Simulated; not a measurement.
# Tb4C2S2, r2SCAN +U: a self-consistent calculation at fixed positions

Program: an electronic-structure code (development build), plane waves with its own PAW datasets. The cell is a known structure type with other elements put in, then strained and with its atoms displaced. It was generated, and needn't be a real material.

## Input

Lengths are in Å, energies in eV and positions fractional. Keys for the starting density, mixing and convergence are left out.

```yaml
crystal:
  lattice:
    - [1.866882, 3.173218, -0.042326]
    - [-1.872354, 3.176377, 0.011138]
    - [-0.186544, -0.062826, 12.639962]
  atoms:
    - { symbol: Tb, position: [0.307661, 0.344852, 0.092801], spin: 6.0 }
    - { symbol: Tb, position: [0.638854, 0.668045, 0.593984], spin: -6.0 }
    - { symbol: Tb, position: [0.30142, 0.375964, 0.414104], spin: 6.0 }
    - { symbol: Tb, position: [0.696508, 0.677027, 0.902982], spin: -6.0 }
    - { symbol: C, position: [0.968642, 0.014593, 0.991025], spin: 0.0 }
    - { symbol: C, position: [0.963261, 0.051432, 0.493605], spin: 0.0 }
    - { symbol: S, position: [0.610387, 0.738684, 0.241982], spin: 0.0 }
    - { symbol: S, position: [0.320856, 0.334652, 0.752579], spin: 0.0 }
kpoints:
  mp_grid: { grid: [6, 6, 2], shift: [0.0, 0.5, 0.0] }
magnetization:
  spin_polarized: true
scf:
  occupations: { method: fermi_dirac, width: 0.0865 }
hamiltonian:
  pseudopotentials: { kind: paw }
  xc: r2scan
  hubbard:
    projectors: all-electron-ortho-atomic
    sites: [{ species: Tb, l: f, u_eff: 4.38 }]
    double_counting: amf
basis:
  ecutwfc: 500
```

## Result

- Free energy: -42170.0049 eV per cell, -5271.2506 eV per atom (its zero depends on the PAW datasets)
- Energy extrapolated to zero smearing: -42169.9971 eV per cell
- Valence electrons: 96
- k-points at the start of the run: 36
- Spin: collinear, with every site's spin moment under 0.01 μB

Electrons near each atom are the smooth valence density's integral over a sphere (radii in Å: Tb 1.40, C 1.06, S 1.32). The spheres may overlap, only waves up to 11 Å⁻¹ are summed, and the values aren't ionic charges.

| Atom | Electrons |
|---|---|
| Tb 1 | 16.83 |
| Tb 2 | 16.84 |
| Tb 3 | 16.92 |
| Tb 4 | 16.95 |
| C 5 | 3.85 |
| C 6 | 3.90 |
| S 7 | 5.41 |
| S 8 | 5.44 |

Long-wave Fourier components of the smooth valence density, as its integral over the cell times exp(-iG·r), in electrons:

| h k l | d, Å | Re | Im |
|---|---|---|---|
| 0 0 1 | 12.636 | -0.21 | 1.24 |
| 0 0 2 | 6.318 | 23.5 | 0.02 |
| 0 0 3 | 4.212 | -3.49 | -0.36 |
| 0 1 0 | 3.224 | -23.1 | 2.12 |
| 1 0 0 | 3.219 | -18.1 | -1.68 |
| 1 1 0 | 3.175 | -22.7 | 0.86 |
| 0 0 4 | 3.159 | -21.3 | 2.12 |
| 1 0 -1 | 3.142 | 21.7 | 3.27 |
| 0 1 1 | 3.139 | -13.9 | 0.37 |
| 0 1 -1 | 3.109 | 18.5 | -0.67 |
| 1 0 1 | 3.097 | -16.2 | 0.77 |
| 1 1 -1 | 3.086 | -21.7 | 2.25 |
| 1 1 1 | 3.072 | 12.3 | 1.20 |
| 1 0 -2 | 2.903 | 2.74 | -4.83 |

This state isn't known to be the ground state. An open f shell has many self-consistent states, and a run often ends in a higher one.
